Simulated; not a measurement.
# CLiSnAu, r2SCAN: a self-consistent calculation at fixed positions

Program: an electronic-structure code (development build), plane waves with its own PAW datasets. The cell is a known structure type with other elements put in, then strained and with its atoms displaced. It was generated, and needn't be a real material.

## Input

Lengths are in Å, energies in eV and positions fractional. Keys for the starting density, mixing and convergence are left out.

```yaml
crystal:
  lattice:
    - [0.018785, 3.123349, 3.156709]
    - [3.139123, 0.023214, 3.15228]
    - [3.123889, 3.103685, 0.038448]
  atoms:
    - { symbol: C, position: [0.517139, 0.518197, 0.466017] }
    - { symbol: Li, position: [0.714003, 0.718589, 0.77626] }
    - { symbol: Sn, position: [0.941255, 0.989205, 0.07179] }
    - { symbol: Au, position: [0.252313, 0.252473, 0.200473] }
kpoints:
  mp_grid: { grid: [5, 5, 5], shift: [0.0, 0.5, 0.5] }
magnetization:
  spin_polarized: false
scf:
  occupations: { method: fermi_dirac }
  lower_state_search: "off"
hamiltonian:
  pseudopotentials: { kind: paw }
  xc: r2scan
basis:
  ecutwfc: 500
```

## Result

- Free energy: -19654.5676 eV per cell, -4913.6419 eV per atom (its zero depends on the PAW datasets)
- Energy extrapolated to zero smearing: -19654.5583 eV per cell
- Valence electrons: 40
- k-points at the start of the run: 63
- Spin: not polarised

Electrons near each atom are the smooth valence density's integral over a sphere (radii in Å: C 1.06, Li 1.40, Sn 1.40, Au 1.40). The spheres may overlap, only waves up to 11 Å⁻¹ are summed, and the values aren't ionic charges.

| Atom | Electrons |
|---|---|
| C 1 | 3.20 |
| Li 2 | 2.88 |
| Sn 3 | 12.45 |
| Au 4 | 18.02 |

Long-wave Fourier components of the smooth valence density, as its integral over the cell times exp(-iG·r), in electrons:

| h k l | d, Å | Re | Im |
|---|---|---|---|
| 1 1 1 | 3.633 | 3.45 | 10.9 |
| 1 0 0 | 3.604 | 5.33 | -7.85 |
| 0 1 0 | 3.597 | 5.98 | -10.5 |
| 0 0 1 | 3.574 | 10.2 | -15.4 |
| 1 1 0 | 3.135 | -3.86 | 2.63 |
| 0 1 1 | 3.122 | -3.27 | -6.50 |
| 1 0 1 | 3.102 | -2.69 | -4.06 |
| 1 2 1 | 2.224 | 16.7 | 3.05 |
| 2 1 1 | 2.220 | 16.3 | 4.84 |
| 1 1 2 | 2.201 | 14.9 | 2.34 |
| 1 0 -1 | 2.200 | 14.4 | 1.85 |
| 1 -1 0 | 2.199 | 16.7 | 1.79 |
| 0 1 -1 | 2.190 | 15.5 | 0.42 |
| 2 2 1 | 1.901 | 4.19 | -2.90 |

This state isn't known to be the ground state.
